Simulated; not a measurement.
# LuSi2Ru2, r2SCAN with spin-orbit coupling: a self-consistent calculation at fixed positions

Program: an electronic-structure code (development build), plane waves with its own PAW datasets. The cell is strained, with displaced atoms. It was generated, and needn't be a real material.

## Input

Lengths are in Å, energies in eV and positions fractional. Keys for the starting density, mixing and convergence are left out.

```yaml
crystal:
  lattice:
    - [-0.01804, 4.071257, -0.032156]
    - [4.179578, -0.01804, 0.05647]
    - [2.016478, 2.063218, -4.791507]
  atoms:
    - { symbol: Lu, position: [0.052432, 0.023834, 0.00049] }
    - { symbol: Si, position: [0.330749, 0.397382, 0.256637] }
    - { symbol: Si, position: [0.637653, 0.633614, 0.706149] }
    - { symbol: Ru, position: [0.745851, 0.269815, 0.529234], spin: 2, spin_axis: [0.36054, 0.36889, -0.8567] }
    - { symbol: Ru, position: [0.277507, 0.797599, 0.523376], spin: 2, spin_axis: [0.36054, 0.36889, -0.8567] }
kpoints:
  mp_grid: { grid: [5, 5, 4], shift: [0.0, 0.0, 0.5] }
magnetization:
  noncollinear: true
  spin_orbit: true
scf:
  occupations: { method: fermi_dirac }
hamiltonian:
  pseudopotentials: { kind: paw_fr }
  xc: r2scan
basis:
  ecutwfc: 500
```

## Result

- Free energy: -27767.8385 eV per cell, -5553.5677 eV per atom (its zero depends on the PAW datasets)
- Energy extrapolated to zero smearing: -27767.8047 eV per cell
- Valence electrons: 65
- k-points at the start of the run: 100
- Spin: spinor wavefunctions, with every site's spin moment under 0.01 μB

Electrons near each atom are the smooth valence density's integral over a sphere (radii in Å: Lu 1.40, Si 1.40, Ru 1.40). The spheres may overlap, only waves up to 11 Å⁻¹ are summed, and the values aren't ionic charges.

| Atom | Electrons |
|---|---|
| Lu 1 | 22.81 |
| Si 2 | 3.84 |
| Si 3 | 4.82 |
| Ru 4 | 15.75 |
| Ru 5 | 15.67 |

Long-wave Fourier components of the smooth valence density, as its integral over the cell times exp(-iG·r), in electrons:

| h k l | d, Å | Re | Im |
|---|---|---|---|
| 0 0 1 | 4.802 | -5.54 | 4.19 |
| 0 1 0 | 3.869 | 18.5 | -3.06 |
| 0 1 1 | 3.794 | 15.6 | -2.40 |
| 1 0 1 | 3.769 | 17.5 | -7.34 |
| 1 0 0 | 3.728 | 13.8 | -6.25 |
| 1 -1 0 | 2.928 | -0.25 | -5.27 |
| 1 1 1 | 2.904 | 0.15 | 0.68 |
| 0 1 -1 | 2.575 | 14.7 | -2.38 |
| 1 0 2 | 2.535 | 14.5 | -4.32 |
| 1 -1 1 | 2.534 | 31.4 | -3.21 |
| 0 1 2 | 2.509 | 16.8 | -2.64 |
| 1 0 -1 | 2.498 | 17.3 | -4.70 |
| 1 1 0 | 2.493 | 28.3 | -11.5 |
| 1 1 2 | 2.476 | 25.8 | -16.2 |

This state isn't known to be the ground state.
